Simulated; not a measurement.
# MnF6Cs2, r2SCAN: a self-consistent calculation at fixed positions

Program: an electronic-structure code (development build), plane waves with its own PAW datasets. The cell is a known structure type with other elements put in, at an estimated volume. It was generated, and needn't be a real material.

## Input

Lengths are in Å, energies in eV and positions fractional. Keys for the starting density, mixing and convergence are left out.

```yaml
crystal:
  lattice:
    - [3.22168538, 5.58011882, 0.0]
    - [-3.22168538, 5.58011882, 0.0]
    - [0.0, 0.0, 5.03608144]
  atoms:
    - { symbol: Mn, position: [0.0, 0.0, 0.0] }
    - { symbol: F, position: [0.16, 0.68, 0.198] }
    - { symbol: F, position: [0.16, 0.16, 0.198] }
    - { symbol: F, position: [0.68, 0.16, 0.198] }
    - { symbol: F, position: [0.84, 0.32, 0.802] }
    - { symbol: F, position: [0.32, 0.84, 0.802] }
    - { symbol: F, position: [0.84, 0.84, 0.802] }
    - { symbol: Cs, position: [0.3333, 0.3334, 0.692] }
    - { symbol: Cs, position: [0.6667, 0.6666, 0.308] }
kpoints:
  mp_grid: { grid: [3, 3, 4], shift: [0.0, 0.0, 0.5] }
magnetization:
  spin_polarized: false
scf:
  occupations: { method: fermi_dirac }
  lower_state_search: "off"
hamiltonian:
  pseudopotentials: { kind: paw }
  xc: r2scan
basis:
  ecutwfc: 500
```

## Result

- Free energy: -20138.5977 eV per cell, -2237.6220 eV per atom (its zero depends on the PAW datasets)
- Energy extrapolated to zero smearing: -20138.3912 eV per cell
- Valence electrons: 75
- k-points at the start of the run: 12
- Spin: not polarised

Electrons near each atom are the smooth valence density's integral over a sphere (radii in Å: Mn 1.40, F 0.96, Cs 1.40). The spheres may overlap, only waves up to 11 Å⁻¹ are summed, and the values aren't ionic charges.

| Atom | Electrons |
|---|---|
| Mn 1 | 14.23 |
| F 2 | 6.63 |
| F 3 | 6.63 |
| F 4 | 6.63 |
| F 5 | 6.63 |
| F 6 | 6.63 |
| F 7 | 6.63 |
| Cs 8 | 6.68 |
| Cs 9 | 6.68 |

Long-wave Fourier components of the smooth valence density, as the integral over the cell of the density times exp(-iG·r), in electrons:

| h k l | d, Å | Re | Im |
|---|---|---|---|
| 0 1 0 | 5.580 | 15.2 | 0.00 |
| 1 0 0 | 5.580 | 15.2 | 0.00 |
| 1 1 0 | 5.580 | 15.2 | 0.00 |
| 0 0 1 | 5.036 | 20.9 | 0.00 |
| 0 1 1 | 3.739 | 13.2 | 0.00 |
| 0 1 -1 | 3.739 | 17.2 | 0.00 |
| 1 0 1 | 3.739 | 13.2 | 0.00 |
| 1 0 -1 | 3.739 | 17.2 | 0.00 |
| 1 1 1 | 3.739 | 17.2 | 0.00 |
| 1 1 -1 | 3.739 | 13.2 | 0.00 |
| 1 2 0 | 3.222 | 6.07 | 0.00 |
| 1 -1 0 | 3.222 | 6.07 | 0.00 |
| 2 1 0 | 3.222 | 6.07 | 0.00 |
| 0 2 0 | 2.790 | -8.58 | 0.00 |

This state isn't known to be the ground state. Spin polarisation was switched off, and a magnetic state may lie much lower.
